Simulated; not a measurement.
# Lu2Br2O2, PBE: a self-consistent calculation at fixed positions

Program: an electronic-structure code (development build), plane waves with its own PAW datasets. The cell is a slab in vacuum. It was generated, and needn't be a real material.

## Input

Lengths are in Å, energies in eV and positions fractional. Keys for the starting density, mixing and convergence are left out.

```yaml
crystal:
  lattice:
    - [8.547147, 0.0, 0.0]
    - [-0.309793, 8.060229, 0.0]
    - [0.0, 0.0, 19.75521309]
  atoms:
    - { symbol: Lu, position: [0.837632, 0.370313, 0.47227369] }
    - { symbol: Lu, position: [0.561674, 0.620201, 0.49969889] }
    - { symbol: Br, position: [0.573492, 0.147151, 0.52975162] }
    - { symbol: Br, position: [0.83786, 0.809938, 0.47024838] }
    - { symbol: O, position: [0.357467, 0.492413, 0.48159379] }
    - { symbol: O, position: [0.030488, 0.488527, 0.49870157] }
kpoints:
  mp_grid: { grid: [2, 3, 1], shift: [0.0, 0.0, 0.0] }
magnetization:
  spin_polarized: false
scf:
  occupations: { method: fermi_dirac }
hamiltonian:
  pseudopotentials: { kind: paw }
  xc: pbe
basis:
  ecutwfc: 420
```

## Result

- Free energy: -36164.2857 eV per cell, -6027.3809 eV per atom (its zero depends on the PAW datasets)
- Energy extrapolated to zero smearing: -36164.1914 eV per cell
- Valence electrons: 76
- k-points at the start of the run: 4
- Spin: not polarised

Electrons near each atom are the smooth valence density's integral over a sphere (radii in Å: Lu 1.40, Br 1.40, O 0.95). The spheres may overlap, only waves up to 11 Å⁻¹ are summed, and the values aren't ionic charges.

| Atom | Electrons |
|---|---|
| Lu 1 | 23.03 |
| Lu 2 | 22.91 |
| Br 3 | 5.95 |
| Br 4 | 5.98 |
| O 5 | 5.44 |
| O 6 | 5.49 |

Long-wave Fourier components of the smooth valence density, as the integral over the cell of the density times exp(-iG·r), in electrons:

| h k l | d, Å | Re | Im |
|---|---|---|---|
| 0 0 1 | 19.755 | -74.4 | -4.99 |
| 0 0 2 | 9.878 | 70.1 | 9.60 |
| 1 0 0 | 8.541 | -9.52 | 30.7 |
| 0 1 0 | 8.060 | -38.5 | -0.93 |
| 1 0 1 | 7.840 | 12.8 | -33.1 |
| 1 0 -1 | 7.840 | 6.26 | -26.8 |
| 0 1 1 | 7.463 | 37.3 | 4.48 |
| 0 1 -1 | 7.463 | 38.8 | -3.07 |
| 0 0 3 | 6.585 | -63.4 | -13.5 |
| 1 0 2 | 6.461 | -15.7 | 33.7 |
| 1 0 -2 | 6.461 | -3.28 | 21.8 |
| 0 1 2 | 6.245 | -35.2 | -7.28 |
| 0 1 -2 | 6.245 | -38.5 | 7.19 |
| 1 -1 0 | 5.978 | -2.23 | 5.52 |

This state isn't known to be the ground state.
